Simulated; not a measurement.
# Zn2Ag2AuLi2In, PBE: a self-consistent calculation at fixed positions

Program: an electronic-structure code (development build), plane waves with its own PAW datasets. The cell is a stack of two films. It was generated, and needn't be a real material.

## Input

Lengths are in Å, energies in eV and positions fractional. Keys for the starting density, mixing and convergence are left out.

```yaml
crystal:
  lattice:
    - [4.538706, 0.116309, -0.060443]
    - [-2.168626, 3.840584, 0.095281]
    - [-0.108741, 0.135152, 8.25268]
  atoms:
    - { symbol: Zn, position: [0.839865, 0.244586, 0.370536] }
    - { symbol: Zn, position: [0.188451, 0.91962, 0.161274] }
    - { symbol: Ag, position: [0.529228, 0.605084, 0.268719] }
    - { symbol: Au, position: [0.823486, 0.251816, 0.052527] }
    - { symbol: Li, position: [0.485742, 0.838862, 0.917624] }
    - { symbol: Ag, position: [0.18043, 0.188089, 0.674326] }
    - { symbol: In, position: [0.834779, 0.510552, 0.79813] }
    - { symbol: Li, position: [0.485116, 0.831009, 0.562901] }
kpoints:
  mp_grid: { grid: [5, 5, 3], shift: [0.0, 0.0, 0.0] }
magnetization:
  spin_polarized: false
scf:
  occupations: { method: fermi_dirac }
  lower_state_search: "off"
hamiltonian:
  pseudopotentials: { kind: paw }
  xc: pbe
basis:
  ecutwfc: 420
```

## Result

- Free energy: -40975.0266 eV per cell, -5121.8783 eV per atom (its zero depends on the PAW datasets)
- Energy extrapolated to zero smearing: -40974.9833 eV per cell
- Valence electrons: 100
- k-points at the start of the run: 38
- Spin: not polarised

Electrons near each atom are the smooth valence density's integral over a sphere (radii in Å: Zn 1.40, Ag 1.40, Au 1.40, Li 1.40, In 1.40). The spheres may overlap, only waves up to 11 Å⁻¹ are summed, and the values aren't ionic charges.

| Atom | Electrons |
|---|---|
| Zn 1 | 11.19 |
| Zn 2 | 11.19 |
| Ag 3 | 18.09 |
| Au 4 | 18.11 |
| Li 5 | 3.45 |
| Ag 6 | 18.06 |
| In 7 | 11.74 |
| Li 8 | 2.78 |

Long-wave Fourier components of the smooth valence density, as its integral over the cell times exp(-iG·r), in electrons:

| h k l | d, Å | Re | Im |
|---|---|---|---|
| 0 0 1 | 8.247 | 8.09 | -11.6 |
| 0 0 2 | 4.123 | -21.9 | -11.0 |
| 1 0 0 | 4.009 | 7.21 | 8.91 |
| 0 1 0 | 3.893 | -4.48 | -19.4 |
| 1 -1 0 | 3.832 | -0.47 | 4.75 |
| 1 0 -1 | 3.616 | -4.91 | -3.78 |
| 1 0 1 | 3.596 | 13.7 | 22.5 |
| 0 1 1 | 3.568 | 11.1 | 2.43 |
| 1 -1 -1 | 3.530 | -25.3 | -11.9 |
| 0 1 -1 | 3.475 | -10.5 | -0.48 |
| 1 -1 1 | 3.423 | -6.08 | -0.71 |
| 1 0 -2 | 2.885 | 26.5 | 16.6 |
| 0 1 2 | 2.880 | 4.01 | -25.5 |
| 1 -1 -2 | 2.865 | -17.1 | 17.6 |

This state isn't known to be the ground state.
